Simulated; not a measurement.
# YCl6LiCs2, r2SCAN: a self-consistent calculation at fixed positions

Program: an electronic-structure code (development build), plane waves with its own PAW datasets. The cell is strained, with displaced atoms. It was generated, and needn't be a real material.

## Input

Lengths are in Å, energies in eV and positions fractional. Keys for the starting density, mixing and convergence are left out.

```yaml
crystal:
  lattice:
    - [-0.2253, 5.157209, 5.130934]
    - [5.454939, -0.053443, 4.959077]
    - [5.501975, 5.032389, -0.100479]
  atoms:
    - { symbol: "Y", position: [0.982852, 0.023057, 0.973049] }
    - { symbol: Cl, position: [0.762526, 0.268106, 0.228778] }
    - { symbol: Cl, position: [0.287034, 0.760006, 0.268554] }
    - { symbol: Cl, position: [0.263092, 0.768194, 0.739805] }
    - { symbol: Cl, position: [0.749035, 0.226573, 0.757645] }
    - { symbol: Cl, position: [0.271167, 0.302042, 0.759825] }
    - { symbol: Cl, position: [0.752431, 0.745575, 0.268929] }
    - { symbol: Li, position: [0.529856, 0.492587, 0.499486] }
    - { symbol: Cs, position: [0.284054, 0.232626, 0.214234] }
    - { symbol: Cs, position: [0.757596, 0.781705, 0.72013] }
kpoints:
  mp_grid: { grid: [3, 3, 3], shift: [0.0, 0.5, 0.5] }
magnetization:
  spin_polarized: false
scf:
  occupations: { method: fermi_dirac }
  lower_state_search: "off"
hamiltonian:
  pseudopotentials: { kind: paw }
  xc: r2scan
basis:
  ecutwfc: 500
```

## Result

- Free energy: -21960.9999 eV per cell, -2196.1000 eV per atom (its zero depends on the PAW datasets)
- Energy extrapolated to zero smearing: -21960.9999 eV per cell
- Valence electrons: 74
- k-points at the start of the run: 14
- Spin: not polarised

Electrons near each atom are the smooth valence density's integral over a sphere (radii in Å: Y 1.40, Cl 1.28, Li 1.40, Cs 1.40). The spheres may overlap, only waves up to 11 Å⁻¹ are summed, and the values aren't ionic charges.

| Atom | Electrons |
|---|---|
| Y 1 | 8.80 |
| Cl 2 | 6.23 |
| Cl 3 | 6.23 |
| Cl 4 | 6.23 |
| Cl 5 | 6.37 |
| Cl 6 | 6.25 |
| Cl 7 | 6.27 |
| Li 8 | 2.76 |
| Cs 9 | 6.69 |
| Cs 10 | 6.68 |

Long-wave Fourier components of the smooth valence density, as its integral over the cell times exp(-iG·r), in electrons:

| h k l | d, Å | Re | Im |
|---|---|---|---|
| 1 0 0 | 6.262 | 2.90 | 1.54 |
| 0 0 1 | 6.071 | 5.93 | 1.44 |
| 0 1 0 | 6.001 | 7.19 | -0.96 |
| 1 1 1 | 5.931 | -0.11 | 2.41 |
| 0 1 1 | 5.583 | 9.51 | -4.72 |
| 1 0 1 | 5.119 | 9.56 | 1.45 |
| 1 1 0 | 5.090 | 9.86 | 0.94 |
| 1 0 -1 | 3.860 | 7.57 | -2.47 |
| 1 -1 0 | 3.836 | 7.46 | 2.31 |
| 1 1 2 | 3.713 | 6.90 | 2.16 |
| 1 2 1 | 3.670 | 8.46 | 4.35 |
| 2 1 1 | 3.633 | 8.87 | 4.06 |
| 0 1 -1 | 3.587 | 6.87 | -6.31 |
| 1 -1 -1 | 3.396 | 6.38 | 0.55 |

This state isn't known to be the ground state.
